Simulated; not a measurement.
# CrAs, r2SCAN: a self-consistent calculation at fixed positions

Program: an electronic-structure code (development build), plane waves with its own PAW datasets. The cell is a known structure type with other elements put in, at an estimated volume. It was generated, and needn't be a real material.

## Input

Lengths are in Å, energies in eV and positions fractional. Keys for the starting density, mixing and convergence are left out.

```yaml
crystal:
  lattice:
    - [0.0, 2.60716785, 2.60716785]
    - [2.60716785, 0.0, 2.60716785]
    - [2.60716785, 2.60716785, 0.0]
  atoms:
    - { symbol: Cr, position: [0.0, 0.0, 0.0], spin: 3.0 }
    - { symbol: As, position: [0.5, 0.5, 0.5] }
kpoints:
  mp_grid: { grid: [6, 6, 6], shift: [0.0, 0.0, 0.0] }
magnetization:
  spin_polarized: true
scf:
  occupations: { method: fermi_dirac }
hamiltonian:
  pseudopotentials: { kind: paw }
  xc: r2scan
basis:
  ecutwfc: 500
```

## Result

- Free energy: -8247.8486 eV per cell, -4123.9243 eV per atom (its zero depends on the PAW datasets)
- Energy extrapolated to zero smearing: -8247.8349 eV per cell
- Valence electrons: 29
- k-points at the start of the run: 16
- Spin: collinear
- Total spin moment of the cell: about 3.0 μB

Electrons near each atom are the smooth valence density's integral over a sphere (radii in Å: Cr 1.40, As 1.40). The spheres may overlap, only waves up to 11 Å⁻¹ are summed, and the values aren't ionic charges. The spin moments are the program's own, from other spheres that don't overlap.

| Atom | Electrons | Spin moment, μB |
|---|---|---|
| Cr 1 | 13.11 | 3.10 |
| As 2 | 14.29 | -0.23 |

Long-wave Fourier components of the smooth valence density, as the integral over the cell of the density times exp(-iG·r), in electrons:

| h k l | d, Å | Re | Im |
|---|---|---|---|
| 0 0 1 | 3.010 | -0.74 | 0.00 |
| 0 1 0 | 3.010 | -0.74 | 0.00 |
| 1 0 0 | 3.010 | -0.74 | 0.00 |
| 1 1 1 | 3.010 | -0.74 | 0.00 |
| 0 1 1 | 2.607 | 17.6 | 0.00 |
| 1 0 1 | 2.607 | 17.6 | 0.00 |
| 1 1 0 | 2.607 | 17.6 | 0.00 |
| 0 1 -1 | 1.843 | 12.6 | 0.00 |
| 1 0 -1 | 1.843 | 12.6 | 0.00 |
| 1 1 2 | 1.843 | 12.6 | 0.00 |
| 1 2 1 | 1.843 | 12.6 | 0.00 |
| 1 -1 0 | 1.843 | 12.6 | 0.00 |
| 2 1 1 | 1.843 | 12.6 | 0.00 |
| 1 1 -1 | 1.572 | -0.47 | 0.00 |

This state isn't known to be the ground state.
